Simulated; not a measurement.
# Ge2SiLi4, a composed functional: a self-consistent calculation at fixed positions

Program: an electronic-structure code (development build), plane waves with its own PAW datasets. The cell is a known structure type with other elements put in, at an estimated volume. It was generated, and needn't be a real material.

## Input

Lengths are in Å, energies in eV and positions fractional. Keys for the starting density, mixing and convergence are left out.

```yaml
crystal:
  lattice:
    - [4.592682, 0.0, 0.0]
    - [-2.296341, 3.977386, 0.0]
    - [-2.296341, 1.325795, 6.287813]
  atoms:
    - { symbol: Ge, position: [0.40695, 0.59305, 0.22085] }
    - { symbol: Ge, position: [0.26645, 0.73355, 0.79935] }
    - { symbol: Si, position: [0.1244, 0.8756, 0.3732] }
    - { symbol: Li, position: [0.836, 0.164, 0.508] }
    - { symbol: Li, position: [0.7006, 0.2994, 0.1018] }
    - { symbol: Li, position: [0.9967, 0.0033, 0.9901] }
    - { symbol: Li, position: [0.541, 0.459, 0.623] }
kpoints:
  mp_grid: { grid: [5, 5, 3], shift: [0.5, 0.5, 0.0] }
magnetization:
  spin_polarized: false
scf:
  occupations: { method: fermi_dirac }
  lower_state_search: "off"
hamiltonian:
  pseudopotentials: { kind: paw }
  xc: { exchange: { slater: 0.88, rpw86: 0.12 }, correlation: pbe }
basis:
  ecutwfc: 420
```

## Result

- Free energy: -9796.8849 eV per cell, -1399.5550 eV per atom (its zero depends on the PAW datasets)
- Energy extrapolated to zero smearing: -9796.8356 eV per cell
- Valence electrons: 44
- k-points at the start of the run: 24
- Spin: not polarised

Electrons near each atom are the smooth valence density's integral over a sphere (radii in Å: Ge 1.40, Si 1.40, Li 1.40). The spheres may overlap, only waves up to 11 Å⁻¹ are summed, and the values aren't ionic charges.

| Atom | Electrons |
|---|---|
| Ge 1 | 12.80 |
| Ge 2 | 12.73 |
| Si 3 | 3.08 |
| Li 4 | 2.74 |
| Li 5 | 2.73 |
| Li 6 | 2.79 |
| Li 7 | 2.72 |

Long-wave Fourier components of the smooth valence density, as its integral over the cell times exp(-iG·r), in electrons:

| h k l | d, Å | Re | Im |
|---|---|---|---|
| 0 0 1 | 6.288 | 4.30 | -1.94 |
| 0 1 0 | 3.892 | -8.45 | 13.9 |
| 1 -1 -1 | 3.892 | -8.45 | 13.9 |
| 1 0 0 | 3.892 | -8.45 | -13.9 |
| 0 1 1 | 3.665 | -5.04 | 10.1 |
| 1 0 -1 | 3.665 | -5.04 | -10.1 |
| 1 -1 0 | 3.665 | -5.04 | 10.1 |
| 0 0 2 | 3.144 | -13.1 | -0.24 |
| 0 1 -1 | 3.040 | 3.50 | -1.81 |
| 1 0 1 | 3.040 | 3.50 | 1.81 |
| 1 -1 -2 | 3.040 | 3.50 | -1.81 |
| 0 1 2 | 2.737 | 4.12 | -9.09 |
| 1 0 -2 | 2.737 | 4.12 | 9.09 |
| 1 -1 1 | 2.737 | 4.13 | -9.07 |

This state isn't known to be the ground state.
